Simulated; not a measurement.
# KSmS2, revPBE with spin-orbit coupling: a self-consistent calculation at fixed positions

Program: an electronic-structure code (development build), plane waves with its own PAW datasets. The cell matches entry 2020010 of the Crystallography Open Database, at 1.040 times its volume per atom.

## Input

Lengths are in Å, energies in eV and positions fractional. Keys for the starting density, mixing and convergence are left out.

```yaml
crystal:
  lattice:
    - [2.085946, 3.612962, 0.0]
    - [-2.085946, 3.612962, 0.0]
    - [0.0, -2.408641, 7.392561]
  atoms:
    - { symbol: K, position: [0.0, 0.0, 0.0] }
    - { symbol: Sm, position: [0.5, 0.5, 0.5], spin: 5, spin_axis: [0.0, -0.30979, 0.9508] }
    - { symbol: S, position: [0.2352, 0.2352, 0.7056] }
    - { symbol: S, position: [0.7648, 0.7648, 0.2944] }
kpoints:
  mp_grid: { grid: [5, 5, 3], shift: [0.0, 0.0, 0.0] }
magnetization:
  noncollinear: true
  spin_orbit: true
scf:
  occupations: { method: fermi_dirac }
hamiltonian:
  pseudopotentials: { kind: paw_fr }
  xc: revpbe
basis:
  ecutwfc: 420
```

## Result

- Free energy: -11617.5176 eV per cell, -2904.3794 eV per atom (its zero depends on the PAW datasets)
- Energy extrapolated to zero smearing: -11617.4185 eV per cell
- Valence electrons: 37
- k-points at the start of the run: 24
- Spin: spinor wavefunctions
- Total spin moment of the cell: about (0.0, -0.3, 5.0) μB

Electrons near each atom are the smooth valence density's integral over a sphere (radii in Å: K 1.40, Sm 1.40, S 1.32). The spheres may overlap, only waves up to 11 Å⁻¹ are summed, and the values aren't ionic charges. The spin moments are the program's own, under a smooth weight round each atom that overlaps its neighbours', so an atom can show some of a neighbour's spin and they needn't add up to the total.

| Atom | Electrons | Spin moment (x, y, z), μB |
|---|---|---|
| K 1 | 7.85 | 0.00, 0.00, 0.00 |
| Sm 2 | 13.63 | 0.00, -0.30, 4.95 |
| S 3 | 5.35 | 0.00, 0.01, -0.11 |
| S 4 | 5.35 | 0.00, 0.01, -0.11 |

Long-wave Fourier components of the smooth valence density, as its integral over the cell times exp(-iG·r), in electrons:

| h k l | d, Å | Re | Im |
|---|---|---|---|
| 0 0 1 | 7.393 | -9.11 | 0.00 |
| 0 0 2 | 3.696 | 10.1 | 0.00 |
| 0 1 0 | 3.566 | -3.53 | 0.00 |
| 1 0 0 | 3.566 | -3.53 | 0.00 |
| 1 1 -1 | 3.566 | -3.53 | 0.00 |
| 0 1 -1 | 3.435 | 8.87 | 0.00 |
| 1 0 -1 | 3.435 | 8.87 | 0.00 |
| 1 1 0 | 3.435 | 8.87 | 0.00 |
| 0 1 1 | 3.027 | 19.0 | 0.00 |
| 1 0 1 | 3.027 | 19.0 | 0.00 |
| 1 1 -2 | 3.027 | 19.0 | 0.00 |
| 0 1 -2 | 2.801 | -1.26 | 0.00 |
| 1 0 -2 | 2.801 | -1.26 | 0.00 |
| 1 1 1 | 2.801 | -1.26 | 0.00 |

This state isn't known to be the ground state. An open f shell has many self-consistent states, and a run often ends in a higher one.
